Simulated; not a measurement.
# VF6Rb2Bi, r2SCAN: a self-consistent calculation at fixed positions

Program: an electronic-structure code (development build), plane waves with its own PAW datasets. The cell is a known structure type with other elements put in, at an estimated volume. It was generated, and needn't be a real material.

## Input

Lengths are in Å, energies in eV and positions fractional. Keys for the starting density, mixing and convergence are left out.

```yaml
crystal:
  lattice:
    - [0.0, 4.547513, 4.547513]
    - [4.547513, 0.0, 4.547513]
    - [4.547513, 4.547513, 0.0]
  atoms:
    - { symbol: V, position: [0.0, 0.0, 0.0] }
    - { symbol: F, position: [0.79, 0.21, 0.21] }
    - { symbol: F, position: [0.21, 0.79, 0.21] }
    - { symbol: F, position: [0.21, 0.79, 0.79] }
    - { symbol: F, position: [0.79, 0.21, 0.79] }
    - { symbol: F, position: [0.21, 0.21, 0.79] }
    - { symbol: F, position: [0.79, 0.79, 0.21] }
    - { symbol: Rb, position: [0.25, 0.25, 0.25] }
    - { symbol: Rb, position: [0.75, 0.75, 0.75] }
    - { symbol: Bi, position: [0.5, 0.5, 0.5] }
kpoints:
  mp_grid: { grid: [4, 4, 4], shift: [0.0, 0.0, 0.0] }
magnetization:
  spin_polarized: false
scf:
  occupations: { method: fermi_dirac }
  lower_state_search: "off"
hamiltonian:
  pseudopotentials: { kind: paw }
  xc: r2scan
basis:
  ecutwfc: 500
```

## Result

- Free energy: -26749.4406 eV per cell, -2674.9441 eV per atom (its zero depends on the PAW datasets)
- Energy extrapolated to zero smearing: -26749.2146 eV per cell
- Valence electrons: 88
- k-points at the start of the run: 8
- Spin: not polarised

Electrons near each atom are the smooth valence density's integral over a sphere (radii in Å: V 1.40, F 0.96, Rb 1.40, Bi 1.40). The spheres may overlap, only waves up to 11 Å⁻¹ are summed, and the values aren't ionic charges.

| Atom | Electrons |
|---|---|
| V 1 | 13.22 |
| F 2 | 6.73 |
| F 3 | 6.73 |
| F 4 | 6.73 |
| F 5 | 6.73 |
| F 6 | 6.73 |
| F 7 | 6.73 |
| Rb 8 | 7.44 |
| Rb 9 | 7.44 |
| Bi 10 | 12.64 |

Long-wave Fourier components of the smooth valence density, as its integral over the cell times exp(-iG·r), in electrons:

| h k l | d, Å | Re | Im |
|---|---|---|---|
| 0 0 1 | 5.251 | 8.78 | 0.00 |
| 0 1 0 | 5.251 | 8.78 | 0.00 |
| 1 0 0 | 5.251 | 8.78 | 0.00 |
| 1 1 1 | 5.251 | 8.78 | 0.00 |
| 0 1 1 | 4.548 | 23.2 | 0.00 |
| 1 0 1 | 4.548 | 23.2 | 0.00 |
| 1 1 0 | 4.548 | 23.2 | 0.00 |
| 0 1 -1 | 3.216 | 17.4 | 0.00 |
| 1 0 -1 | 3.216 | 17.4 | 0.00 |
| 1 1 2 | 3.216 | 17.4 | 0.00 |
| 1 2 1 | 3.216 | 17.4 | 0.00 |
| 1 -1 0 | 3.216 | 17.4 | 0.00 |
| 2 1 1 | 3.216 | 17.4 | 0.00 |
| 0 1 2 | 2.742 | -1.41 | 0.00 |

This state isn't known to be the ground state.
